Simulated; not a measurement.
# Tl2Mn2Y, PBE: a self-consistent calculation at fixed positions

Program: an electronic-structure code (development build), plane waves with its own PAW datasets. The cell is a known structure type with other elements put in, then strained and with its atoms displaced. It was generated, and needn't be a real material.

## Input

Lengths are in Å, energies in eV and positions fractional. Keys for the starting density, mixing and convergence are left out.

```yaml
crystal:
  lattice:
    - [0.074633, 4.169081, 0.06303]
    - [4.379675, 0.074633, -0.067262]
    - [2.316776, 2.037874, -5.567502]
  atoms:
    - { symbol: Tl, position: [0.359842, 0.383712, 0.257975] }
    - { symbol: Tl, position: [0.635757, 0.639756, 0.741599] }
    - { symbol: Mn, position: [0.740899, 0.228216, 0.504404] }
    - { symbol: Mn, position: [0.23153, 0.739866, 0.50127] }
    - { symbol: "Y", position: [0.016878, 0.982162, 0.005039] }
kpoints:
  mp_grid: { grid: [5, 5, 3], shift: [0.5, 0.0, 0.0] }
magnetization:
  spin_polarized: false
scf:
  occupations: { method: fermi_dirac }
  lower_state_search: "off"
hamiltonian:
  pseudopotentials: { kind: paw }
  xc: pbe
basis:
  ecutwfc: 420
```

## Result

- Free energy: -34530.9008 eV per cell, -6906.1802 eV per atom (its zero depends on the PAW datasets)
- Energy extrapolated to zero smearing: -34530.7319 eV per cell
- Valence electrons: 67
- k-points at the start of the run: 38
- Spin: not polarised

Electrons near each atom are the smooth valence density's integral over a sphere (radii in Å: Tl 1.40, Mn 1.40, Y 1.40). The spheres may overlap, only waves up to 11 Å⁻¹ are summed, and the values aren't ionic charges.

| Atom | Electrons |
|---|---|
| Tl 1 | 11.72 |
| Tl 2 | 11.75 |
| Mn 3 | 14.62 |
| Mn 4 | 14.60 |
| Y 5 | 8.74 |

Long-wave Fourier components of the smooth valence density, as its integral over the cell times exp(-iG·r), in electrons:

| h k l | d, Å | Re | Im |
|---|---|---|---|
| 0 0 1 | 5.561 | -19.4 | 0.20 |
| 0 1 1 | 4.118 | -6.04 | 1.41 |
| 0 1 0 | 4.028 | -4.64 | 1.78 |
| 1 0 0 | 3.942 | -3.94 | -0.83 |
| 1 0 1 | 3.862 | -6.97 | -1.19 |
| 1 1 1 | 3.072 | -1.40 | -4.55 |
| 1 -1 0 | 2.965 | -2.12 | 0.35 |
| 0 1 2 | 2.875 | 15.3 | -0.45 |
| 1 0 -1 | 2.813 | 14.5 | -0.28 |
| 0 1 -1 | 2.785 | 13.2 | -0.15 |
| 0 0 2 | 2.781 | 11.8 | -1.04 |
| 1 0 2 | 2.728 | 14.3 | -0.59 |
| 1 1 0 | 2.689 | 22.3 | 3.71 |
| 1 1 2 | 2.689 | 23.6 | 2.68 |

This state isn't known to be the ground state.
